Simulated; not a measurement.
# H2Br2O2, r2SCAN: a self-consistent calculation at fixed positions

Program: an electronic-structure code (development build), plane waves with its own PAW datasets. The cell is a known structure type with other elements put in, at an estimated volume. It was generated, and needn't be a real material.

## Input

Lengths are in Å, energies in eV and positions fractional. Keys for the starting density, mixing and convergence are left out.

```yaml
crystal:
  lattice:
    - [3.542561, 0.0, 0.0]
    - [0.0, 3.542561, 0.0]
    - [0.0, 0.0, 6.800436]
  atoms:
    - { symbol: H, position: [0.0, 0.5, 0.1789] }
    - { symbol: H, position: [0.5, 0.0, 0.8211] }
    - { symbol: Br, position: [0.0, 0.5, 0.6183] }
    - { symbol: Br, position: [0.5, 0.0, 0.3817] }
    - { symbol: O, position: [0.0, 0.0, 0.0] }
    - { symbol: O, position: [0.5, 0.5, 0.0] }
kpoints:
  mp_grid: { grid: [5, 5, 3], shift: [0.5, 0.5, 0.5] }
magnetization:
  spin_polarized: false
scf:
  occupations: { method: fermi_dirac }
  lower_state_search: "off"
hamiltonian:
  pseudopotentials: { kind: paw }
  xc: r2scan
basis:
  ecutwfc: 500
```

## Result

- Free energy: -6739.2670 eV per cell, -1123.2112 eV per atom (its zero depends on the PAW datasets)
- Energy extrapolated to zero smearing: -6739.1355 eV per cell
- Valence electrons: 28
- k-points at the start of the run: 12
- Spin: not polarised

Electrons near each atom are the smooth valence density's integral over a sphere (radii in Å: H 0.66, Br 1.40, O 0.95). The spheres may overlap, only waves up to 11 Å⁻¹ are summed, and the values aren't ionic charges.

| Atom | Electrons |
|---|---|
| H 1 | 0.30 |
| H 2 | 0.30 |
| Br 3 | 5.83 |
| Br 4 | 5.83 |
| O 5 | 5.15 |
| O 6 | 5.15 |

Long-wave Fourier components of the smooth valence density, as its integral over the cell times exp(-iG·r), in electrons:

| h k l | d, Å | Re | Im |
|---|---|---|---|
| 0 0 1 | 6.800 | 3.51 | 0.00 |
| 0 0 2 | 3.400 | 9.24 | 0.00 |
| 0 1 1 | 3.142 | 0.00 | -3.26 |
| 0 1 -1 | 3.142 | 0.00 | 3.26 |
| 1 0 1 | 3.142 | 0.00 | 3.26 |
| 1 0 -1 | 3.142 | 0.00 | -3.26 |
| 1 1 0 | 2.505 | 3.18 | 0.00 |
| 1 -1 0 | 2.505 | 3.18 | 0.00 |
| 0 1 2 | 2.453 | 0.00 | 4.00 |
| 0 1 -2 | 2.453 | 0.00 | -4.00 |
| 1 0 2 | 2.453 | 0.00 | -4.00 |
| 1 0 -2 | 2.453 | 0.00 | 4.00 |
| 1 1 1 | 2.351 | 8.94 | 0.00 |
| 1 1 -1 | 2.351 | 8.94 | 0.00 |

This state isn't known to be the ground state.
